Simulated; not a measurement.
# Ni2LaSi2Sb2F6, a composed functional: a self-consistent calculation at fixed positions

Program: an electronic-structure code (development build), plane waves with its own PAW datasets. The cell is a stack of two films. It was generated, and needn't be a real material.

## Input

Lengths are in Å, energies in eV and positions fractional. Keys for the starting density, mixing and convergence are left out.

```yaml
crystal:
  lattice:
    - [4.947634, 0.022415, 0.021912]
    - [-2.134889, 4.468501, -0.067164]
    - [0.04358, -0.127481, 9.955096]
  atoms:
    - { symbol: Ni, position: [0.157647, 0.537396, 0.26695], spin: 2.0 }
    - { symbol: Ni, position: [0.663929, 0.038828, 0.260587], spin: 2.0 }
    - { symbol: La, position: [0.659923, 0.545371, 0.086804] }
    - { symbol: Si, position: [0.03886, 0.149274, 0.085274] }
    - { symbol: Si, position: [0.284219, 0.91719, 0.088251] }
    - { symbol: Sb, position: [0.631593, 0.686185, 0.750098] }
    - { symbol: Sb, position: [0.198485, 0.118523, 0.459664] }
    - { symbol: F, position: [0.014798, 0.617607, 0.75307] }
    - { symbol: F, position: [0.118271, 0.502815, 0.455575] }
    - { symbol: F, position: [0.453699, 0.340673, 0.857783] }
    - { symbol: F, position: [0.453589, 0.353909, 0.647316] }
    - { symbol: F, position: [0.872837, 0.94315, 0.934364] }
    - { symbol: F, position: [0.864092, 0.947812, 0.562846] }
kpoints:
  mp_grid: { grid: [4, 4, 2], shift: [0.5, 0.0, 0.0] }
magnetization:
  spin_polarized: true
scf:
  occupations: { method: fermi_dirac }
hamiltonian:
  pseudopotentials: { kind: paw }
  xc: { exchange: rpw86, correlation: none }
basis:
  ecutwfc: 420
```

## Result

- Free energy: -36904.5509 eV per cell, -2838.8116 eV per atom (its zero depends on the PAW datasets)
- Energy extrapolated to zero smearing: -36904.4639 eV per cell
- Valence electrons: 127
- k-points at the start of the run: 16
- Spin: collinear, with every site's spin moment under 0.01 μB

Electrons near each atom are the smooth valence density's integral over a sphere (radii in Å: Ni 1.38, La 1.40, Si 1.40, Sb 1.40, F 0.96). The spheres may overlap, only waves up to 11 Å⁻¹ are summed, and the values aren't ionic charges.

| Atom | Electrons |
|---|---|
| Ni 1 | 17.78 |
| Ni 2 | 17.56 |
| La 3 | 8.43 |
| Si 4 | 4.28 |
| Si 5 | 3.85 |
| Sb 6 | 13.62 |
| Sb 7 | 13.26 |
| F 8 | 6.68 |
| F 9 | 6.72 |
| F 10 | 6.79 |
| F 11 | 6.86 |
| F 12 | 6.82 |
| F 13 | 6.81 |

Long-wave Fourier components of the smooth valence density, as its integral over the cell times exp(-iG·r), in electrons:

| h k l | d, Å | Re | Im |
|---|---|---|---|
| 0 0 1 | 9.952 | -8.36 | -12.1 |
| 0 0 2 | 4.976 | -22.9 | 4.09 |
| 0 1 0 | 4.477 | -5.27 | 2.06 |
| 1 0 0 | 4.474 | 1.93 | 1.32 |
| 1 -1 0 | 4.181 | 13.1 | 14.0 |
| 0 1 -1 | 4.123 | 5.41 | 16.4 |
| 1 0 -1 | 4.085 | 0.68 | 24.8 |
| 1 0 1 | 4.076 | -19.3 | 7.27 |
| 0 1 1 | 4.044 | -12.6 | -0.96 |
| 1 -1 1 | 3.884 | 23.7 | 29.5 |
| 1 -1 -1 | 3.825 | -21.1 | -39.4 |
| 0 1 -2 | 3.372 | 13.1 | -14.4 |
| 1 0 -2 | 3.332 | 4.30 | -16.3 |
| 1 0 2 | 3.322 | 23.0 | -4.39 |

This state isn't known to be the ground state.
